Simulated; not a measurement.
# Pb3Ce, a composed functional: a self-consistent calculation at fixed positions

Program: an electronic-structure code (development build), plane waves with its own PAW datasets. The cell is disordered. It was generated, and needn't be a real material.

## Input

Lengths are in Å, energies in eV and positions fractional. Keys for the starting density, mixing and convergence are left out.

```yaml
crystal:
  lattice:
    - [5.52211, 0.761756, 0.970904]
    - [-0.827494, 5.315587, -0.251689]
    - [-0.569937, 0.475152, 3.877025]
  atoms:
    - { symbol: Pb, position: [0.193007, 0.797644, 0.06441] }
    - { symbol: Pb, position: [0.808915, 0.146725, 0.933454] }
    - { symbol: Pb, position: [0.699205, 0.752834, 0.491592] }
    - { symbol: Ce, position: [0.324573, 0.272957, 0.498109] }
kpoints:
  mp_grid: { grid: [3, 4, 5], shift: [0.0, 0.5, 0.0] }
magnetization:
  spin_polarized: false
scf:
  occupations: { method: fermi_dirac }
  lower_state_search: "off"
hamiltonian:
  pseudopotentials: { kind: paw }
  xc: { exchange: rpw86, correlation: lyp }
basis:
  ecutwfc: 420
```

## Result

- Free energy: -42552.0279 eV per cell, -10638.0070 eV per atom (its zero depends on the PAW datasets)
- Energy extrapolated to zero smearing: -42551.8903 eV per cell
- Valence electrons: 54
- k-points at the start of the run: 30
- Spin: not polarised

Electrons near each atom are the smooth valence density's integral over a sphere (radii in Å: Pb 1.40, Ce 1.40). The spheres may overlap, only waves up to 11 Å⁻¹ are summed, and the values aren't ionic charges.

| Atom | Electrons |
|---|---|
| Pb 1 | 12.18 |
| Pb 2 | 12.22 |
| Pb 3 | 12.15 |
| Ce 4 | 9.36 |

Long-wave Fourier components of the smooth valence density, as its integral over the cell times exp(-iG·r), in electrons:

| h k l | d, Å | Re | Im |
|---|---|---|---|
| 1 0 0 | 5.650 | 0.58 | 2.93 |
| 0 1 0 | 5.359 | 9.05 | 4.53 |
| 1 -1 0 | 3.947 | 2.65 | 3.27 |
| 0 0 1 | 3.925 | 1.40 | -0.43 |
| 1 1 0 | 3.832 | 4.12 | 3.99 |
| 0 1 1 | 3.323 | 13.6 | -0.70 |
| 1 0 1 | 3.296 | 4.57 | -2.94 |
| 1 0 -1 | 3.156 | 15.4 | -3.41 |
| 0 1 -1 | 3.030 | 1.08 | -2.92 |
| 1 1 1 | 2.891 | 22.6 | 2.26 |
| 1 -1 -1 | 2.838 | -15.1 | 0.21 |
| 2 0 0 | 2.825 | -18.6 | -0.76 |
| 1 -1 1 | 2.731 | -22.0 | 0.80 |
| 0 2 0 | 2.679 | -17.3 | -1.48 |

This state isn't known to be the ground state.
